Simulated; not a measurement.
# Hg2Cl4, PBE: a self-consistent calculation at fixed positions

Program: an electronic-structure code (development build), plane waves with its own PAW datasets. The cell is a known structure type with other elements put in, then strained and with its atoms displaced. It was generated, and needn't be a real material.

## Input

Lengths are in Å, energies in eV and positions fractional. Keys for the starting density, mixing and convergence are left out.

```yaml
crystal:
  lattice:
    - [2.231118, 3.351817, 0.07459]
    - [2.1415, -3.290778, 0.011915]
    - [-0.232821, -0.114891, -11.777229]
  atoms:
    - { symbol: Hg, position: [0.342447, 0.658476, 0.002209] }
    - { symbol: Hg, position: [0.638136, 0.309279, 0.51041] }
    - { symbol: Cl, position: [0.057421, 0.94092, 0.867709] }
    - { symbol: Cl, position: [0.965223, 0.055242, 0.361351] }
    - { symbol: Cl, position: [0.381303, 0.58156, 0.63618] }
    - { symbol: Cl, position: [0.604129, 0.399783, 0.130521] }
kpoints:
  mp_grid: { grid: [5, 5, 2], shift: [0.5, 0.0, 0.5] }
magnetization:
  spin_polarized: false
scf:
  occupations: { method: fermi_dirac }
  lower_state_search: "off"
hamiltonian:
  pseudopotentials: { kind: paw }
  xc: pbe
basis:
  ecutwfc: 420
```

## Result

- Free energy: -31948.1942 eV per cell, -5324.6990 eV per atom (its zero depends on the PAW datasets)
- Energy extrapolated to zero smearing: -31948.1942 eV per cell
- Valence electrons: 68
- k-points at the start of the run: 25
- Spin: not polarised

Electrons near each atom are the smooth valence density's integral over a sphere (radii in Å: Hg 1.40, Cl 1.28). The spheres may overlap, only waves up to 11 Å⁻¹ are summed, and the values aren't ionic charges.

| Atom | Electrons |
|---|---|
| Hg 1 | 18.54 |
| Hg 2 | 18.43 |
| Cl 3 | 6.16 |
| Cl 4 | 6.09 |
| Cl 5 | 6.20 |
| Cl 6 | 6.23 |

Long-wave Fourier components of the smooth valence density, as the integral over the cell of the density times exp(-iG·r), in electrons:

| h k l | d, Å | Re | Im |
|---|---|---|---|
| 0 0 1 | 11.769 | 0.42 | 0.95 |
| 0 0 2 | 5.884 | 31.7 | -2.71 |
| 0 0 3 | 3.923 | 0.89 | 2.32 |
| 1 0 0 | 3.696 | -15.5 | -1.98 |
| 0 1 0 | 3.606 | -12.0 | -1.63 |
| 1 0 -1 | 3.570 | -3.94 | -19.8 |
| 1 0 1 | 3.483 | 5.97 | -20.7 |
| 0 1 -1 | 3.469 | 2.18 | 24.0 |
| 0 1 1 | 3.426 | -6.71 | 22.6 |
| 1 -1 0 | 3.320 | -3.05 | -0.10 |
| 1 -1 -1 | 3.211 | 1.72 | 16.2 |
| 1 0 -2 | 3.192 | -17.1 | -15.1 |
| 1 -1 1 | 3.180 | -0.21 | 14.9 |
| 0 1 -2 | 3.105 | -10.0 | -14.8 |

This state isn't known to be the ground state.
